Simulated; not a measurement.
# Mn16Sb16Os, PBEsol: a self-consistent calculation at fixed positions

Program: an electronic-structure code (development build), plane waves with its own PAW datasets. The cell is a crystal's, with a point defect. It was generated, and needn't be a real material.

## Input

Lengths are in Å, energies in eV and positions fractional. Keys for the starting density, mixing and convergence are left out.

```yaml
crystal:
  lattice:
    - [4.139267, 7.262451, 0.05146]
    - [-5.797727, 3.435227, 5.692731]
    - [5.801294, -3.354501, 5.646393]
  atoms:
    - { symbol: Mn, position: [0.983821, 0.000446, 0.01494] }
    - { symbol: Mn, position: [0.507124, 0.005077, 0.995626] }
    - { symbol: Mn, position: [0.501544, 0.506862, 0.507381] }
    - { symbol: Mn, position: [0.758087, 0.76378, 0.244048] }
    - { symbol: Mn, position: [0.99239, 0.500951, 0.501355] }
    - { symbol: Mn, position: [0.246867, 0.73946, 0.246662] }
    - { symbol: Mn, position: [0.256787, 0.261576, 0.755267] }
    - { symbol: Mn, position: [0.746988, 0.252917, 0.764582] }
    - { symbol: Mn, position: [0.484632, 0.247694, 0.252813] }
    - { symbol: Mn, position: [0.745641, 0.501796, 0.010743] }
    - { symbol: Mn, position: [0.005895, 0.23485, 0.246332] }
    - { symbol: Mn, position: [0.007175, 0.755106, 0.759829] }
    - { symbol: Mn, position: [0.250547, 0.489057, 0.998699] }
    - { symbol: Mn, position: [0.25965, 0.011213, 0.501087] }
    - { symbol: Mn, position: [0.50098, 0.748744, 0.736427] }
    - { symbol: Mn, position: [0.750123, 0.986487, 0.516314] }
    - { symbol: Sb, position: [0.272881, 0.208757, 0.043805] }
    - { symbol: Sb, position: [0.761724, 0.210933, 0.034545] }
    - { symbol: Sb, position: [0.736851, 0.700068, 0.544489] }
    - { symbol: Sb, position: [0.99035, 0.95285, 0.296755] }
    - { symbol: Sb, position: [0.245217, 0.711862, 0.546058] }
    - { symbol: Sb, position: [0.490385, 0.954409, 0.317441] }
    - { symbol: Sb, position: [0.493681, 0.45853, 0.798986] }
    - { symbol: Sb, position: [0.997956, 0.454205, 0.797054] }
    - { symbol: Sb, position: [0.000409, 0.548995, 0.221341] }
    - { symbol: Sb, position: [0.493825, 0.542517, 0.207297] }
    - { symbol: Sb, position: [0.516808, 0.037402, 0.721705] }
    - { symbol: Sb, position: [0.758729, 0.288187, 0.452998] }
    - { symbol: Sb, position: [0.984501, 0.045283, 0.694942] }
    - { symbol: Sb, position: [0.233612, 0.297396, 0.449817] }
    - { symbol: Sb, position: [0.263311, 0.785096, 0.961144] }
    - { symbol: Sb, position: [0.746426, 0.780352, 0.972868] }
    - { symbol: Os, position: [0.992433, 0.794403, 0.46227] }
kpoints:
  mp_grid: { grid: [2, 2, 2], shift: [0.5, 0.0, 0.5] }
magnetization:
  spin_polarized: false
scf:
  occupations: { method: cold, width: 0.1138 }
  lower_state_search: "off"
hamiltonian:
  pseudopotentials: { kind: paw }
  xc: pbesol
basis:
  ecutwfc: 420
```

## Result

- Free energy: -175663.1577 eV per cell, -5323.1260 eV per atom (its zero depends on the PAW datasets)
- Energy extrapolated to zero smearing: -175663.1498 eV per cell
- Valence electrons: 496
- k-points at the start of the run: 4
- Spin: not polarised

Electrons near each atom are the smooth valence density's integral over a sphere (radii in Å: Mn 1.40, Sb 1.40, Os 1.40). The spheres may overlap, only waves up to 11 Å⁻¹ are summed, and the values aren't ionic charges.

| Atom | Electrons |
|---|---|
| Mn 1 | 14.42 |
| Mn 2 | 14.51 |
| Mn 3 | 14.47 |
| Mn 4 | 14.72 |
| Mn 5 | 14.66 |
| Mn 6 | 14.60 |
| Mn 7 | 14.44 |
| Mn 8 | 14.59 |
| Mn 9 | 14.46 |
| Mn 10 | 14.56 |
| Mn 11 | 14.53 |
| Mn 12 | 14.48 |
| Mn 13 | 14.57 |
| Mn 14 | 14.52 |
| Mn 15 | 14.58 |
| Mn 16 | 14.76 |
| Sb 17 | 13.24 |
| Sb 18 | 13.25 |
| Sb 19 | 13.41 |
| Sb 20 | 13.76 |
| Sb 21 | 13.42 |
| Sb 22 | 13.17 |
| Sb 23 | 13.20 |
| Sb 24 | 13.16 |
| Sb 25 | 13.24 |
| Sb 26 | 13.16 |
| Sb 27 | 13.26 |
| Sb 28 | 13.09 |
| Sb 29 | 13.22 |
| Sb 30 | 13.20 |
| Sb 31 | 13.14 |
| Sb 32 | 13.26 |
| Os 33 | 15.72 |

Long-wave Fourier components of the smooth valence density, as its integral over the cell times exp(-iG·r), in electrons:

| h k l | d, Å | Re | Im |
|---|---|---|---|
| 0 1 0 | 8.694 | 2.67 | 15.3 |
| 0 0 1 | 8.638 | -13.6 | -4.42 |
| 1 0 0 | 8.358 | 12.6 | 3.20 |
| 0 1 -1 | 6.720 | -11.5 | -15.5 |
| 1 1 0 | 6.077 | 0.51 | 18.3 |
| 1 0 1 | 6.013 | -19.6 | -8.22 |
| 1 0 -1 | 6.000 | -11.9 | 10.5 |
| 1 -1 0 | 5.975 | 7.94 | -4.81 |
| 0 1 1 | 5.669 | -2.43 | -18.9 |
| 1 1 -1 | 5.267 | -2.66 | -6.33 |
| 1 -1 1 | 5.208 | -10.5 | 1.61 |
| 1 1 1 | 4.719 | 2.05 | -3.68 |
| 1 -1 -1 | 4.665 | 3.79 | 16.5 |
| 0 2 0 | 4.347 | -12.4 | 5.26 |

This state isn't known to be the ground state.
